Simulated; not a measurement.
# FeCrCu2S4, PBE with spin-orbit coupling: a self-consistent calculation at fixed positions

Program: an electronic-structure code (development build), plane waves with its own PAW datasets. The cell is a known structure type with other elements put in, at an estimated volume. It was generated, and needn't be a real material.

## Input

Lengths are in Å, energies in eV and positions fractional. Keys for the starting density, mixing and convergence are left out.

```yaml
crystal:
  lattice:
    - [0.0, 5.278247, 0.0]
    - [5.278247, 0.0, 0.0]
    - [2.639124, 2.639124, -5.183993]
  atoms:
    - { symbol: Fe, position: [0.0, 0.0, 0.0], spin: 4, spin_axis: [0.41315, 0.41315, -0.81155] }
    - { symbol: Cr, position: [0.5, 0.5, 0.0], spin: -3, spin_axis: [0.41315, 0.41315, -0.81155] }
    - { symbol: Cu, position: [0.25, 0.75, 0.5], spin: 1, spin_axis: [0.41315, 0.41315, -0.81155] }
    - { symbol: Cu, position: [0.75, 0.25, 0.5], spin: -1, spin_axis: [0.41315, 0.41315, -0.81155] }
    - { symbol: S, position: [0.377, 0.377, 0.736] }
    - { symbol: S, position: [0.623, 0.113, 0.264] }
    - { symbol: S, position: [0.887, 0.887, 0.736] }
    - { symbol: S, position: [0.113, 0.623, 0.264] }
kpoints:
  mp_grid: { grid: [4, 4, 4], shift: [0.0, 0.0, 0.5] }
magnetization:
  noncollinear: true
  spin_orbit: true
scf:
  occupations: { method: gaussian, width: 0.0245 }
hamiltonian:
  pseudopotentials: { kind: paw_fr }
  xc: pbe
basis:
  ecutwfc: 420
```

## Result

- Free energy: -24720.6374 eV per cell, -3090.0797 eV per atom (its zero depends on the PAW datasets)
- Energy extrapolated to zero smearing: -24720.6366 eV per cell
- Valence electrons: 92
- k-points at the start of the run: 64
- Spin: spinor wavefunctions
- Total spin moment of the cell: about (1.4, 1.4, 0.1) μB

Electrons near each atom are the smooth valence density's integral over a sphere (radii in Å: Fe 1.40, Cr 1.40, Cu 1.40, S 1.32). The spheres may overlap, only waves up to 11 Å⁻¹ are summed, and the values aren't ionic charges. The spin moments are the program's own, under a smooth weight round each atom that overlaps its neighbours', so an atom can show some of a neighbour's spin and they needn't add up to the total.

| Atom | Electrons | Spin moment (x, y, z), μB |
|---|---|---|
| Fe 1 | 15.67 | 2.16, 2.16, 0.20 |
| Cr 2 | 13.34 | -1.54, -1.54, -0.15 |
| Cu 3 | 18.97 | 0.13, 0.13, 0.01 |
| Cu 4 | 18.97 | 0.13, 0.13, 0.01 |
| S 5 | 5.54 | 0.10, 0.10, 0.01 |
| S 6 | 5.54 | 0.10, 0.10, 0.01 |
| S 7 | 5.54 | 0.10, 0.10, 0.01 |
| S 8 | 5.54 | 0.10, 0.10, 0.01 |

Long-wave Fourier components of the smooth valence density, as its integral over the cell times exp(-iG·r), in electrons:

| h k l | d, Å | Re | Im |
|---|---|---|---|
| 0 0 1 | 5.184 | -9.99 | 0.00 |
| 0 1 1 | 4.704 | 2.44 | 0.00 |
| 1 0 1 | 4.704 | 2.44 | 0.00 |
| 0 1 0 | 4.704 | 2.44 | 0.00 |
| 1 0 0 | 4.704 | 2.44 | 0.00 |
| 1 -1 0 | 3.732 | -8.50 | 0.00 |
| 1 1 1 | 3.732 | -8.50 | 0.00 |
| 1 1 2 | 3.029 | 49.9 | -10.7 |
| 1 -1 1 | 3.029 | 49.9 | 10.6 |
| 1 -1 -1 | 3.029 | 49.9 | -10.6 |
| 1 1 0 | 3.029 | 49.9 | 10.7 |
| 0 1 2 | 2.891 | 1.76 | 0.00 |
| 1 0 2 | 2.891 | 1.76 | 0.00 |
| 0 1 -1 | 2.891 | 1.76 | 0.00 |

This state isn't known to be the ground state.
